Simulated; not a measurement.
# NEr3In, r2SCAN: a self-consistent calculation at fixed positions

Program: an electronic-structure code (development build), plane waves with its own PAW datasets. The cell matches entry 1533901 of the Crystallography Open Database, at 1.032 times its volume per atom.

## Input

Lengths are in Å, energies in eV and positions fractional. Keys for the starting density, mixing and convergence are left out.

```yaml
crystal:
  lattice:
    - [4.78704687, 0.0, 0.0]
    - [0.0, 4.78704687, 0.0]
    - [0.0, 0.0, 4.78704687]
  atoms:
    - { symbol: "N", position: [0.5, 0.5, 0.5] }
    - { symbol: Er, position: [0.5, 0.5, 0.0], spin: 3.0 }
    - { symbol: Er, position: [0.0, 0.5, 0.5], spin: -3.0 }
    - { symbol: Er, position: [0.5, 0.0, 0.5], spin: 3.0 }
    - { symbol: In, position: [0.0, 0.0, 0.0] }
kpoints:
  mp_grid: { grid: [4, 4, 4], shift: [0.5, 0.5, 0.5] }
magnetization:
  spin_polarized: true
scf:
  occupations: { method: fermi_dirac }
hamiltonian:
  pseudopotentials: { kind: paw }
  xc: r2scan
basis:
  ecutwfc: 500
```

## Result

- Free energy: -42301.3575 eV per cell, -8460.2715 eV per atom (its zero depends on the PAW datasets)
- Energy extrapolated to zero smearing: -42301.2598 eV per cell
- Valence electrons: 84
- k-points at the start of the run: 32 (the crystal's symmetry wasn't imposed)
- Spin: collinear
- Total spin moment of the cell: about 2.9 μB

Electrons near each atom are the smooth valence density's integral over a sphere (radii in Å: N 1.02, Er 1.40, In 1.40). The spheres may overlap, only waves up to 11 Å⁻¹ are summed, and the values aren't ionic charges. The spin moments are the program's own, from other spheres that don't overlap.

| Atom | Electrons | Spin moment, μB |
|---|---|---|
| N 1 | 4.91 | -0.01 |
| Er 2 | 19.91 | 2.85 |
| Er 3 | 19.91 | -2.85 |
| Er 4 | 19.91 | 2.85 |
| In 5 | 11.57 | -0.01 |

Long-wave Fourier components of the smooth valence density, as its integral over the cell times exp(-iG·r), in electrons:

| h k l | d, Å | Re | Im |
|---|---|---|---|
| 0 0 1 | 4.787 | -12.1 | 0.00 |
| 0 1 0 | 4.787 | -12.1 | 0.00 |
| 1 0 0 | 4.787 | -12.1 | 0.00 |
| 0 1 1 | 3.385 | -3.24 | 0.00 |
| 0 1 -1 | 3.385 | -3.24 | 0.00 |
| 1 0 1 | 3.385 | -3.24 | 0.00 |
| 1 0 -1 | 3.385 | -3.24 | 0.00 |
| 1 1 0 | 3.385 | -3.24 | 0.00 |
| 1 -1 0 | 3.385 | -3.24 | 0.00 |
| 1 1 1 | 2.764 | 44.5 | 0.00 |
| 1 1 -1 | 2.764 | 44.5 | 0.00 |
| 1 -1 1 | 2.764 | 44.5 | 0.00 |
| 1 -1 -1 | 2.764 | 44.5 | 0.00 |
| 0 0 2 | 2.393 | 45.2 | 0.00 |

This state isn't known to be the ground state. An open f shell has many self-consistent states, and a run often ends in a higher one.
